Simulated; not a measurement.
# Be4Se3, r2SCAN: a self-consistent calculation at fixed positions

Program: an electronic-structure code (development build), plane waves with its own PAW datasets. The cell is a crystal's, with a point defect. It was generated, and needn't be a real material.

## Input

Lengths are in Å, energies in eV and positions fractional. Keys for the starting density, mixing and convergence are left out.

```yaml
crystal:
  lattice:
    - [-2.455654, 2.503546, 4.907115]
    - [2.473124, -2.516105, 4.92213]
    - [2.395774, 2.441211, 0.001228]
  atoms:
    - { symbol: Be, position: [0.982953, 0.998849, 0.008777] }
    - { symbol: Be, position: [0.985676, 0.489697, 0.528105] }
    - { symbol: Be, position: [0.482957, 0.030486, 0.492244] }
    - { symbol: Be, position: [0.496023, 0.520652, 0.03062] }
    - { symbol: Se, position: [0.129512, 0.111817, 0.497239] }
    - { symbol: Se, position: [0.124314, 0.600061, 0.987369] }
    - { symbol: Se, position: [0.612275, 0.62617, 0.507678] }
kpoints:
  mp_grid: { grid: [3, 3, 5], shift: [0.5, 0.5, 0.0] }
magnetization:
  spin_polarized: false
scf:
  occupations: { method: methfessel_paxton, width: 0.0159 }
  lower_state_search: "off"
hamiltonian:
  pseudopotentials: { kind: paw }
  xc: r2scan
basis:
  ecutwfc: 500
```

## Result

- Free energy: -16809.2809 eV per cell, -2401.3258 eV per atom (its zero depends on the PAW datasets)
- Energy extrapolated to zero smearing: -16809.2809 eV per cell
- Valence electrons: 56
- k-points at the start of the run: 23
- Spin: not polarised

Electrons near each atom are the smooth valence density's integral over a sphere (radii in Å: Be 1.31, Se 1.40). The spheres may overlap, only waves up to 11 Å⁻¹ are summed, and the values aren't ionic charges.

| Atom | Electrons |
|---|---|
| Be 1 | 1.98 |
| Be 2 | 2.62 |
| Be 3 | 1.74 |
| Be 4 | 2.45 |
| Se 5 | 15.48 |
| Se 6 | 15.42 |
| Se 7 | 15.47 |

Long-wave Fourier components of the smooth valence density, as its integral over the cell times exp(-iG·r), in electrons:

| h k l | d, Å | Re | Im |
|---|---|---|---|
| 0 1 0 | 5.732 | -10.7 | 9.10 |
| 1 0 0 | 5.708 | 9.02 | -11.0 |
| 1 1 0 | 4.915 | -0.45 | -13.8 |
| 1 -1 0 | 3.517 | 11.9 | 1.50 |
| 0 0 1 | 3.420 | -11.8 | 1.21 |
| 1 2 0 | 2.975 | -4.17 | -9.75 |
| 2 1 0 | 2.965 | 5.03 | 9.71 |
| 0 1 -1 | 2.956 | -8.29 | 7.09 |
| 1 0 1 | 2.954 | 8.46 | -6.43 |
| 0 1 1 | 2.918 | -10.2 | 4.54 |
| 1 0 -1 | 2.914 | 8.10 | -6.92 |
| 0 2 0 | 2.866 | 6.67 | -31.5 |
| 2 0 0 | 2.854 | 2.95 | -31.5 |
| 1 1 1 | 2.808 | -1.82 | 31.0 |

This state isn't known to be the ground state.
